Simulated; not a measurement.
# Ge2B4O8Cl2, PBE: a self-consistent calculation at fixed positions

Program: an electronic-structure code (development build), plane waves with its own PAW datasets. The cell is a known structure type with other elements put in, at an estimated volume. It was generated, and needn't be a real material.

## Input

Lengths are in Å, energies in eV and positions fractional. Keys for the starting density, mixing and convergence are left out.

```yaml
crystal:
  lattice:
    - [4.042172, 0.0, 0.0]
    - [1.942733, 5.996195, 0.0]
    - [0.107874, 1.082408, 7.708267]
  atoms:
    - { symbol: Ge, position: [0.21114, 0.03249, 0.22181] }
    - { symbol: Ge, position: [0.78886, 0.96751, 0.77819] }
    - { symbol: B, position: [0.4408, 0.435, 0.1949] }
    - { symbol: B, position: [0.5592, 0.565, 0.8051] }
    - { symbol: O, position: [0.8346, 0.8483, 0.0807] }
    - { symbol: O, position: [0.1654, 0.1517, 0.9193] }
    - { symbol: O, position: [0.6331, 0.2357, 0.2106] }
    - { symbol: O, position: [0.3669, 0.7643, 0.7894] }
    - { symbol: O, position: [0.5192, 0.6263, 0.1823] }
    - { symbol: O, position: [0.4808, 0.3737, 0.8177] }
    - { symbol: B, position: [0.8354, 0.6489, 0.1497] }
    - { symbol: B, position: [0.1646, 0.3511, 0.8503] }
    - { symbol: O, position: [0.097, 0.4624, 0.1772] }
    - { symbol: O, position: [0.903, 0.5376, 0.8228] }
    - { symbol: Cl, position: [0.8532, 0.7973, 0.4572] }
    - { symbol: Cl, position: [0.1468, 0.2027, 0.5428] }
kpoints:
  mp_grid: { grid: [5, 3, 3], shift: [0.0, 0.0, 0.5] }
magnetization:
  spin_polarized: false
scf:
  occupations: { method: fermi_dirac }
  lower_state_search: "off"
hamiltonian:
  pseudopotentials: { kind: paw }
  xc: pbe
basis:
  ecutwfc: 420
```

## Result

- Free energy: -15915.5364 eV per cell, -994.7210 eV per atom (its zero depends on the PAW datasets)
- Energy extrapolated to zero smearing: -15915.4277 eV per cell
- Valence electrons: 102
- k-points at the start of the run: 23
- Spin: not polarised

Electrons near each atom are the smooth valence density's integral over a sphere (radii in Å: Ge 1.40, B 1.15, O 0.95, Cl 1.28). The spheres may overlap, only waves up to 11 Å⁻¹ are summed, and the values aren't ionic charges.

| Atom | Electrons |
|---|---|
| Ge 1 | 12.20 |
| Ge 2 | 12.20 |
| B 3 | 6.27 |
| B 4 | 6.27 |
| O 5 | 5.85 |
| O 6 | 5.85 |
| O 7 | 5.90 |
| O 8 | 5.90 |
| O 9 | 6.13 |
| O 10 | 6.13 |
| B 11 | 6.13 |
| B 12 | 6.13 |
| O 13 | 6.15 |
| O 14 | 6.15 |
| Cl 15 | 6.11 |
| Cl 16 | 6.11 |

Long-wave Fourier components of the smooth valence density, as its integral over the cell times exp(-iG·r), in electrons:

| h k l | d, Å | Re | Im |
|---|---|---|---|
| 0 0 1 | 7.708 | 19.8 | 0.00 |
| 0 1 0 | 5.938 | 9.37 | 0.00 |
| 0 1 1 | 5.056 | -6.02 | 0.00 |
| 0 1 -1 | 4.417 | -1.16 | 0.00 |
| 0 0 2 | 3.854 | -31.9 | 0.00 |
| 1 0 0 | 3.844 | 5.89 | 0.00 |
| 1 1 0 | 3.808 | -5.90 | 0.00 |
| 1 1 1 | 3.498 | -8.66 | 0.00 |
| 1 0 -1 | 3.482 | 7.66 | 0.00 |
| 1 0 1 | 3.399 | -11.1 | 0.00 |
| 1 1 -1 | 3.336 | 9.40 | 0.00 |
| 0 1 -2 | 3.045 | -3.50 | 0.00 |
| 0 2 0 | 2.969 | 8.58 | 0.00 |
| 0 2 1 | 2.910 | -1.23 | 0.00 |

This state isn't known to be the ground state.
